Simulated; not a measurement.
# Dy2O2Cl2, B3LYP: a self-consistent calculation at fixed positions

Program: an electronic-structure code (development build), plane waves with its own PAW datasets. The cell is a known structure type with other elements put in, at an estimated volume. It was generated, and needn't be a real material.

## Input

Lengths are in Å, energies in eV and positions fractional. Keys for the starting density, mixing and convergence are left out.

```yaml
crystal:
  lattice:
    - [3.94004, 0.0, 0.0]
    - [0.0, 3.94004, 0.0]
    - [0.0, 0.0, 6.681774]
  atoms:
    - { symbol: Dy, position: [0.0, 0.5, 0.17] }
    - { symbol: Dy, position: [0.5, 0.0, 0.83] }
    - { symbol: O, position: [0.0, 0.0, 0.0] }
    - { symbol: O, position: [0.5, 0.5, 0.0] }
    - { symbol: Cl, position: [0.0, 0.5, 0.63] }
    - { symbol: Cl, position: [0.5, 0.0, 0.37] }
kpoints:
  mp_grid: { grid: [3, 3, 2], shift: [0, 0, 0] }
magnetization:
  spin_polarized: false
scf:
  occupations: { method: fermi_dirac, width: 0.0543 }
hamiltonian:
  pseudopotentials: { kind: paw }
  xc: b3lyp
basis:
  ecutwfc: 420
```

## Result

The hybrid ran on the mesh above. Its free energy and density were then corrected to a 5×5×3 mesh, by adding the change that a BLYP run showed between the two meshes.

- Free energy: -24546.9187 eV per cell, -4091.1531 eV per atom (its zero depends on the PAW datasets)
- Valence electrons: 66
- Spin: not polarised

Electrons near each atom are the smooth valence density's integral over a sphere (radii in Å: Dy 1.40, O 0.95, Cl 1.28). The spheres may overlap, only waves up to 11 Å⁻¹ are summed, and the values aren't ionic charges.

| Atom | Electrons |
|---|---|
| Dy 1 | 17.78 |
| Dy 2 | 17.78 |
| O 3 | 5.77 |
| O 4 | 5.77 |
| Cl 5 | 6.29 |
| Cl 6 | 6.29 |

Long-wave Fourier components of the smooth valence density, as its integral over the cell times exp(-iG·r), in electrons:

| h k l | d, Å | Re | Im |
|---|---|---|---|
| 0 0 1 | 6.682 | 20.2 | 0.00 |
| 0 1 1 | 3.394 | 0.00 | 17.7 |
| 0 1 -1 | 3.394 | 0.00 | -17.7 |
| 1 0 1 | 3.394 | 0.00 | -17.7 |
| 1 0 -1 | 3.394 | 0.00 | 17.7 |
| 0 0 2 | 3.341 | -5.06 | 0.00 |
| 1 1 0 | 2.786 | -21.4 | 0.00 |
| 1 -1 0 | 2.786 | -21.3 | 0.00 |
| 1 1 1 | 2.571 | 1.20 | 0.00 |
| 1 1 -1 | 2.571 | 1.29 | 0.00 |
| 1 -1 1 | 2.571 | 1.28 | 0.00 |
| 1 -1 -1 | 2.571 | 1.28 | 0.00 |
| 0 1 2 | 2.548 | 0.00 | 24.1 |
| 0 1 -2 | 2.548 | 0.00 | -24.1 |

This state isn't known to be the ground state.
